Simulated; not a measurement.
# Pt7Bi4Ta3, r2SCAN: a self-consistent calculation at fixed positions

Program: an electronic-structure code (development build), plane waves with its own PAW datasets. The cell is a known structure type with other elements put in, then strained and with its atoms displaced. It was generated, and needn't be a real material.

## Input

Lengths are in Å, energies in eV and positions fractional. Keys for the starting density, mixing and convergence are left out.

```yaml
crystal:
  lattice:
    - [0.015029, 4.216666, 0.049398]
    - [8.023032, -2.079487, -0.239632]
    - [-1.483959, 2.009161, -7.881995]
  atoms:
    - { symbol: Pt, position: [0.998453, 0.706687, 0.692614] }
    - { symbol: Pt, position: [0.00186, 0.295117, 0.327559] }
    - { symbol: Bi, position: [0.165464, 0.322216, 0.972195] }
    - { symbol: Bi, position: [0.829017, 0.685134, 0.025044] }
    - { symbol: Pt, position: [0.375162, 0.590653, 0.830421] }
    - { symbol: Pt, position: [0.632835, 0.407255, 0.165342] }
    - { symbol: Ta, position: [0.148579, 0.652801, 0.315514] }
    - { symbol: Ta, position: [0.811924, 0.351481, 0.685746] }
    - { symbol: Pt, position: [0.511743, 0.505128, 0.493248] }
    - { symbol: Ta, position: [0.471301, 0.981466, 0.989073] }
    - { symbol: Bi, position: [0.341756, 0.117659, 0.400904] }
    - { symbol: Bi, position: [0.642038, 0.874437, 0.600783] }
    - { symbol: Pt, position: [0.145947, 0.056352, 0.732044] }
    - { symbol: Pt, position: [0.824588, 0.9342, 0.294323] }
kpoints:
  mp_grid: { grid: [5, 3, 3], shift: [0.0, 0.5, 0.5] }
magnetization:
  spin_polarized: false
scf:
  occupations: { method: fermi_dirac, width: 0.0221 }
  lower_state_search: "off"
hamiltonian:
  pseudopotentials: { kind: paw }
  xc: r2scan
basis:
  ecutwfc: 500
```

## Result

- Free energy: -167229.8371 eV per cell, -11944.9884 eV per atom (its zero depends on the PAW datasets)
- Energy extrapolated to zero smearing: -167229.8281 eV per cell
- Valence electrons: 225
- k-points at the start of the run: 23
- Spin: not polarised

Electrons near each atom are the smooth valence density's integral over a sphere (radii in Å: Pt 1.40, Bi 1.40, Ta 1.40). The spheres may overlap, only waves up to 11 Å⁻¹ are summed, and the values aren't ionic charges.

| Atom | Electrons |
|---|---|
| Pt 1 | 17.33 |
| Pt 2 | 17.25 |
| Bi 3 | 13.15 |
| Bi 4 | 13.15 |
| Pt 5 | 17.40 |
| Pt 6 | 17.33 |
| Ta 7 | 10.83 |
| Ta 8 | 10.83 |
| Pt 9 | 17.11 |
| Ta 10 | 10.71 |
| Bi 11 | 13.13 |
| Bi 12 | 13.17 |
| Pt 13 | 17.21 |
| Pt 14 | 17.27 |

Long-wave Fourier components of the smooth valence density, as its integral over the cell times exp(-iG·r), in electrons:

| h k l | d, Å | Re | Im |
|---|---|---|---|
| 0 0 1 | 7.942 | -13.2 | 2.09 |
| 0 1 0 | 7.931 | -16.7 | 3.59 |
| 0 1 -1 | 6.119 | 12.8 | -0.41 |
| 0 1 1 | 5.213 | -29.0 | 2.06 |
| 1 0 0 | 4.011 | 7.29 | 1.83 |
| 0 0 2 | 3.971 | -20.1 | 8.67 |
| 0 2 0 | 3.966 | 11.5 | 3.45 |
| 1 -1 1 | 3.961 | -1.28 | -1.24 |
| 1 -1 0 | 3.927 | 22.3 | -1.69 |
| 1 0 1 | 3.890 | 17.0 | -3.36 |
| 0 1 -2 | 3.801 | -19.5 | -4.32 |
| 0 2 -1 | 3.797 | -28.1 | 0.29 |
| 0 1 2 | 3.344 | 2.65 | 1.90 |
| 0 2 1 | 3.342 | 16.2 | 1.72 |

This state isn't known to be the ground state.
